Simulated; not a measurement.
# Br6S8Te2, r2SCAN: a self-consistent calculation at fixed positions

Program: an electronic-structure code (development build), plane waves with its own PAW datasets. The cell is a slab in vacuum. It was generated, and needn't be a real material.

## Input

Lengths are in Å, energies in eV and positions fractional. Keys for the starting density, mixing and convergence are left out.

```yaml
crystal:
  lattice:
    - [10.77435, 0.0, 0.0]
    - [-0.258863, 7.661577, 0.0]
    - [0.0, 0.0, 21.02242323]
  atoms:
    - { symbol: Br, position: [0.340042, 0.258878, 0.43970042] }
    - { symbol: Br, position: [0.867272, 0.753639, 0.40433017] }
    - { symbol: Br, position: [0.067041, 0.820162, 0.55367778] }
    - { symbol: Br, position: [0.584017, 0.211687, 0.56114894] }
    - { symbol: S, position: [0.847369, 0.44955, 0.50836546] }
    - { symbol: S, position: [0.50299, 0.592308, 0.41968669] }
    - { symbol: S, position: [0.037317, 0.098204, 0.44639638] }
    - { symbol: S, position: [0.3568, 0.925046, 0.519995] }
    - { symbol: Br, position: [0.064606, 0.300773, 0.57168571] }
    - { symbol: Br, position: [0.634569, 0.702027, 0.5512885] }
    - { symbol: S, position: [0.367644, 0.453585, 0.58975432] }
    - { symbol: S, position: [0.161955, 0.583445, 0.43323589] }
    - { symbol: S, position: [0.687438, 0.070385, 0.4258621] }
    - { symbol: S, position: [0.834601, 0.97425, 0.59566983] }
    - { symbol: Te, position: [0.875343, 0.258283, 0.42764919] }
    - { symbol: Te, position: [0.354089, 0.772868, 0.42717508] }
kpoints:
  mp_grid: { grid: [2, 3, 1], shift: [0.0, 0.0, 0.0] }
magnetization:
  spin_polarized: false
scf:
  occupations: { method: fermi_dirac }
  lower_state_search: "off"
hamiltonian:
  pseudopotentials: { kind: paw }
  xc: r2scan
efield:
  axis: 3
  dipole_correction: true
basis:
  ecutwfc: 500
```

## Result

- Free energy: -37978.6654 eV per cell, -2373.6666 eV per atom (its zero depends on the PAW datasets)
- Energy extrapolated to zero smearing: -37978.2481 eV per cell
- Valence electrons: 122
- k-points at the start of the run: 4
- Spin: not polarised

Electrons near each atom are the smooth valence density's integral over a sphere (radii in Å: Br 1.40, S 1.32, Te 1.40). The spheres may overlap, only waves up to 11 Å⁻¹ are summed, and the values aren't ionic charges.

| Atom | Electrons |
|---|---|
| Br 1 | 5.80 |
| Br 2 | 5.82 |
| Br 3 | 5.77 |
| Br 4 | 5.76 |
| S 5 | 5.10 |
| S 6 | 5.29 |
| S 7 | 5.21 |
| S 8 | 5.12 |
| Br 9 | 5.79 |
| Br 10 | 5.77 |
| S 11 | 4.68 |
| S 12 | 4.97 |
| S 13 | 4.99 |
| S 14 | 4.67 |
| Te 15 | 14.27 |
| Te 16 | 14.30 |

Long-wave Fourier components of the smooth valence density, as its integral over the cell times exp(-iG·r), in electrons:

| h k l | d, Å | Re | Im |
|---|---|---|---|
| 0 0 1 | 21.022 | -109 | -12.5 |
| 1 0 0 | 10.768 | 3.82 | 1.05 |
| 0 0 2 | 10.511 | 74.2 | 21.4 |
| 1 0 1 | 9.584 | -4.14 | -1.12 |
| 1 0 -1 | 9.584 | -2.41 | 0.37 |
| 0 1 0 | 7.662 | 1.33 | -0.12 |
| 1 0 2 | 7.522 | 3.93 | 0.15 |
| 1 0 -2 | 7.522 | -0.09 | -2.49 |
| 0 1 1 | 7.198 | 1.55 | 0.94 |
| 0 1 -1 | 7.198 | -4.07 | 0.04 |
| 0 0 3 | 7.008 | -30.4 | -24.3 |
| 1 -1 0 | 6.345 | -11.0 | 19.0 |
| 0 1 2 | 6.191 | -2.71 | -1.85 |
| 0 1 -2 | 6.191 | 4.86 | -0.69 |

This state isn't known to be the ground state.
